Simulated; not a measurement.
# BrH3Ba2, RPBE with spin-orbit coupling: a self-consistent calculation at fixed positions

Program: an electronic-structure code (development build), plane waves with its own PAW datasets. The cell is strained, with displaced atoms. It was generated, and needn't be a real material.

## Input

Lengths are in Å, energies in eV and positions fractional. Keys for the starting density, mixing and convergence are left out.

```yaml
crystal:
  lattice:
    - [2.25427, 3.794527, 0.021001]
    - [-2.279967, 3.809364, -0.098901]
    - [0.203326, -0.076268, 7.641354]
  atoms:
    - { symbol: Br, position: [0.006534, 0.021079, 0.566725] }
    - { symbol: H, position: [0.315975, 0.314571, 0.120642] }
    - { symbol: H, position: [0.695727, 0.695998, 0.848343] }
    - { symbol: H, position: [0.995875, 0.047145, 0.975084] }
    - { symbol: Ba, position: [0.323756, 0.308994, 0.813979] }
    - { symbol: Ba, position: [0.576974, 0.735982, 0.190083] }
kpoints:
  mp_grid: { grid: [5, 5, 3], shift: [0.5, 0.5, 0.0] }
magnetization:
  noncollinear: true
  spin_orbit: true
scf:
  occupations: { method: gaussian, width: 0.2156 }
hamiltonian:
  pseudopotentials: { kind: paw_fr }
  xc: rpbe
basis:
  ecutwfc: 420
```

## Result

- Free energy: -14770.4181 eV per cell, -2461.7363 eV per atom (its zero depends on the PAW datasets)
- Energy extrapolated to zero smearing: -14770.4181 eV per cell
- Valence electrons: 30
- k-points at the start of the run: 38
- Spin: spinor wavefunctions, with every site's spin moment under 0.01 μB

Electrons near each atom are the smooth valence density's integral over a sphere (radii in Å: Br 1.40, H 0.66, Ba 1.40). The spheres may overlap, only waves up to 11 Å⁻¹ are summed, and the values aren't ionic charges.

| Atom | Electrons |
|---|---|
| Br 1 | 6.16 |
| H 2 | 0.69 |
| H 3 | 0.67 |
| H 4 | 0.61 |
| Ba 5 | 7.45 |
| Ba 6 | 7.36 |

Long-wave Fourier components of the smooth valence density, as the integral over the cell of the density times exp(-iG·r), in electrons:

| h k l | d, Å | Re | Im |
|---|---|---|---|
| 0 0 1 | 7.632 | 2.99 | 2.87 |
| 0 1 0 | 3.901 | 2.09 | -0.53 |
| 1 0 0 | 3.881 | -2.26 | -2.33 |
| 0 0 2 | 3.816 | -3.60 | -2.67 |
| 1 1 0 | 3.801 | -1.63 | -1.75 |
| 0 1 -1 | 3.555 | -10.8 | -0.44 |
| 1 0 1 | 3.510 | -0.88 | 2.72 |
| 1 1 -1 | 3.430 | 0.38 | 0.00 |
| 1 0 -1 | 3.411 | -9.09 | -4.01 |
| 0 1 1 | 3.398 | 2.91 | 0.55 |
| 1 1 1 | 3.376 | -10.1 | 0.58 |
| 0 1 -2 | 2.807 | 1.06 | 1.26 |
| 1 0 2 | 2.770 | 6.66 | -0.19 |
| 1 1 -2 | 2.720 | 7.05 | 2.33 |

This state isn't known to be the ground state.
